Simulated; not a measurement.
# C2Cl2O4Pb2, r2SCAN: a self-consistent calculation at fixed positions

Program: an electronic-structure code (development build), plane waves with its own PAW datasets. The cell is strained, with displaced atoms. It was generated, and needn't be a real material.

## Input

Lengths are in Å, energies in eV and positions fractional. Keys for the starting density, mixing and convergence are left out.

```yaml
crystal:
  lattice:
    - [2.866486, 2.896542, -0.00723]
    - [2.905739, -2.936261, -0.028228]
    - [0.890683, -0.039295, -9.219989]
  atoms:
    - { symbol: C, position: [0.649768, 0.367109, 0.503291] }
    - { symbol: C, position: [0.35655, 0.621544, 0.503763] }
    - { symbol: Cl, position: [0.284333, 0.26341, 0.876609] }
    - { symbol: Cl, position: [0.760065, 0.717432, 0.117167] }
    - { symbol: O, position: [0.785763, 0.343606, 0.615343] }
    - { symbol: O, position: [0.685576, 0.202952, 0.387114] }
    - { symbol: O, position: [0.222198, 0.694257, 0.385327] }
    - { symbol: O, position: [0.319733, 0.797529, 0.608186] }
    - { symbol: Pb, position: [0.778911, 0.787204, 0.777033] }
    - { symbol: Pb, position: [0.213885, 0.223907, 0.22665] }
kpoints:
  mp_grid: { grid: [5, 5, 2], shift: [0.5, 0.5, 0.5] }
magnetization:
  spin_polarized: false
scf:
  occupations: { method: fermi_dirac }
  lower_state_search: "off"
hamiltonian:
  pseudopotentials: { kind: paw }
  xc: r2scan
basis:
  ecutwfc: 500
```

## Result

- Free energy: -28788.7707 eV per cell, -2878.8771 eV per atom (its zero depends on the PAW datasets)
- Energy extrapolated to zero smearing: -28788.7707 eV per cell
- Valence electrons: 74
- k-points at the start of the run: 25
- Spin: not polarised

Electrons near each atom are the smooth valence density's integral over a sphere (radii in Å: C 1.06, Cl 1.28, O 0.95, Pb 1.40). The spheres may overlap, only waves up to 11 Å⁻¹ are summed, and the values aren't ionic charges.

| Atom | Electrons |
|---|---|
| C 1 | 5.53 |
| C 2 | 5.48 |
| Cl 3 | 6.23 |
| Cl 4 | 6.23 |
| O 5 | 6.07 |
| O 6 | 5.90 |
| O 7 | 5.96 |
| O 8 | 5.99 |
| Pb 9 | 11.77 |
| Pb 10 | 11.77 |

Long-wave Fourier components of the smooth valence density, as its integral over the cell times exp(-iG·r), in electrons:

| h k l | d, Å | Re | Im |
|---|---|---|---|
| 0 0 1 | 9.214 | -11.5 | 0.16 |
| 0 0 2 | 4.607 | -9.69 | 0.28 |
| 0 1 0 | 4.118 | -3.05 | 0.21 |
| 1 0 0 | 4.066 | -2.36 | 0.23 |
| 0 1 1 | 3.874 | -7.30 | 0.03 |
| 1 0 1 | 3.816 | -6.98 | -0.79 |
| 0 1 -1 | 3.655 | 15.5 | -0.29 |
| 1 0 -1 | 3.630 | 16.3 | 1.63 |
| 0 1 2 | 3.197 | -2.85 | 2.57 |
| 1 0 2 | 3.156 | -2.81 | -0.95 |
| 0 0 3 | 3.071 | -6.26 | 0.38 |
| 0 1 -2 | 2.957 | -8.50 | -1.01 |
| 1 0 -2 | 2.951 | -8.64 | 1.09 |
| 1 -1 0 | 2.916 | 3.68 | -1.16 |

This state isn't known to be the ground state.
